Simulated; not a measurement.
# Zn3Y3Ge2Ni, PBE +U: a self-consistent calculation at fixed positions

Program: an electronic-structure code (development build), plane waves with its own PAW datasets. The cell is a known structure type with other elements put in, at an estimated volume. It was generated, and needn't be a real material.

## Input

Lengths are in Å, energies in eV and positions fractional. Keys for the starting density, mixing and convergence are left out.

```yaml
crystal:
  lattice:
    - [6.97909, 0.0, 0.0]
    - [0.0, 6.97909, 0.0]
    - [0.0, 0.0, 4.175039]
  atoms:
    - { symbol: Zn, position: [0.2268, 0.0, 0.5] }
    - { symbol: Zn, position: [0.7732, 0.7732, 0.5] }
    - { symbol: Zn, position: [0.0, 0.2268, 0.5] }
    - { symbol: "Y", position: [0.5963, 0.0, 0.0] }
    - { symbol: "Y", position: [0.4037, 0.4037, 0.0] }
    - { symbol: "Y", position: [0.0, 0.5963, 0.0] }
    - { symbol: Ge, position: [0.33333, 0.66667, 0.5] }
    - { symbol: Ge, position: [0.66667, 0.33333, 0.5] }
    - { symbol: Ni, position: [0.0, 0.0, 0.0], spin: 2.0 }
kpoints:
  mp_grid: { grid: [3, 3, 4], shift: [0.0, 0.0, 0.5] }
magnetization:
  spin_polarized: true
scf:
  occupations: { method: gaussian, width: 0.0834 }
hamiltonian:
  pseudopotentials: { kind: paw }
  xc: pbe
  hubbard:
    sites: [{ species: Ni, l: d, u_eff: 4.69 }]
    projectors: all-electron-ortho-atomic
basis:
  ecutwfc: 420
```

## Result

- Free energy: -35931.5647 eV per cell, -3992.3961 eV per atom (its zero depends on the PAW datasets)
- Energy extrapolated to zero smearing: -35931.5559 eV per cell
- Valence electrons: 115
- k-points at the start of the run: 18 (the crystal's symmetry wasn't imposed)
- Spin: collinear
- Total spin moment of the cell: about 1.0 μB

Electrons near each atom are the smooth valence density's integral over a sphere (radii in Å: Zn 1.40, Y 1.40, Ge 1.40, Ni 1.38). The spheres may overlap, only waves up to 11 Å⁻¹ are summed, and the values aren't ionic charges. The spin moments are the program's own, from other spheres that don't overlap.

| Atom | Electrons | Spin moment, μB |
|---|---|---|
| Zn 1 | 11.36 | 0.00 |
| Zn 2 | 11.21 | 0.01 |
| Zn 3 | 11.36 | 0.00 |
| Y 4 | 8.84 | -0.01 |
| Y 5 | 9.00 | 0.00 |
| Y 6 | 8.84 | -0.01 |
| Ge 7 | 12.94 | 0.01 |
| Ge 8 | 12.94 | 0.01 |
| Ni 9 | 17.37 | 0.94 |

Eigenvalues of the Hubbard occupation matrices (spin up; spin down):

- Ni 9 3d: 0.97 0.97 0.97 0.97 0.99; 0.09 0.96 0.96 0.96 0.96

Long-wave Fourier components of the smooth valence density, as its integral over the cell times exp(-iG·r), in electrons:

| h k l | d, Å | Re | Im |
|---|---|---|---|
| 0 1 0 | 6.979 | 12.4 | 0.03 |
| 1 0 0 | 6.979 | 12.4 | 0.03 |
| 1 1 0 | 4.935 | 23.0 | -0.84 |
| 1 -1 0 | 4.935 | 12.4 | 0.00 |
| 0 0 1 | 4.175 | -15.4 | 0.00 |
| 0 1 1 | 3.583 | 9.35 | 0.06 |
| 0 1 -1 | 3.583 | 9.35 | 0.06 |
| 1 0 1 | 3.583 | 9.35 | 0.06 |
| 1 0 -1 | 3.583 | 9.35 | 0.06 |
| 0 2 0 | 3.490 | 5.97 | 0.05 |
| 2 0 0 | 3.490 | 5.97 | 0.05 |
| 1 1 1 | 3.187 | -7.29 | 26.3 |
| 1 1 -1 | 3.187 | -7.29 | 26.3 |
| 1 -1 1 | 3.187 | 9.18 | 0.00 |

This state isn't known to be the ground state.
